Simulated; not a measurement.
# HfSnPd, a composed functional: a self-consistent calculation at fixed positions

Program: an electronic-structure code (development build), plane waves with its own PAW datasets. The cell is a known structure type with other elements put in, at an estimated volume. It was generated, and needn't be a real material.

## Input

Lengths are in Å, energies in eV and positions fractional. Keys for the starting density, mixing and convergence are left out.

```yaml
crystal:
  lattice:
    - [0.0, 3.217352, 3.217352]
    - [3.217352, 0.0, 3.217352]
    - [3.217352, 3.217352, 0.0]
  atoms:
    - { symbol: Hf, position: [0.0, 0.0, 0.0] }
    - { symbol: Sn, position: [0.25, 0.25, 0.25] }
    - { symbol: Pd, position: [0.5, 0.5, 0.5] }
kpoints:
  mp_grid: { grid: [5, 5, 5], shift: [0.0, 0.0, 0.0] }
magnetization:
  spin_polarized: false
scf:
  occupations: { method: fermi_dirac, width: 0.0135 }
  lower_state_search: "off"
hamiltonian:
  pseudopotentials: { kind: paw }
  xc: { exchange: r2scan, correlation: pbesol }
basis:
  ecutwfc: 500
```

## Result

- Free energy: -28787.1718 eV per cell, -9595.7239 eV per atom (its zero depends on the PAW datasets)
- Energy extrapolated to zero smearing: -28787.1718 eV per cell
- Valence electrons: 58
- k-points at the start of the run: 10
- Spin: not polarised

Electrons near each atom are the smooth valence density's integral over a sphere (radii in Å: Hf 1.40, Sn 1.40, Pd 1.40). The spheres may overlap, only waves up to 11 Å⁻¹ are summed, and the values aren't ionic charges.

| Atom | Electrons |
|---|---|
| Hf 1 | 23.83 |
| Sn 2 | 12.70 |
| Pd 3 | 17.32 |

Long-wave Fourier components of the smooth valence density, as its integral over the cell times exp(-iG·r), in electrons:

| h k l | d, Å | Re | Im |
|---|---|---|---|
| 0 0 1 | 3.715 | 6.03 | -9.64 |
| 0 1 0 | 3.715 | 6.03 | -9.64 |
| 1 0 0 | 3.715 | 6.03 | -9.64 |
| 1 1 1 | 3.715 | 6.03 | 9.64 |
| 0 1 1 | 3.217 | 21.7 | 0.00 |
| 1 0 1 | 3.217 | 21.7 | 0.00 |
| 1 1 0 | 3.217 | 21.7 | 0.00 |
| 0 1 -1 | 2.275 | 28.9 | 0.00 |
| 1 0 -1 | 2.275 | 28.9 | 0.00 |
| 1 1 2 | 2.275 | 28.9 | 0.00 |
| 1 2 1 | 2.275 | 28.9 | 0.00 |
| 1 -1 0 | 2.275 | 28.9 | 0.00 |
| 2 1 1 | 2.275 | 28.9 | 0.00 |
| 0 1 2 | 1.940 | 4.71 | 4.90 |

This state isn't known to be the ground state.
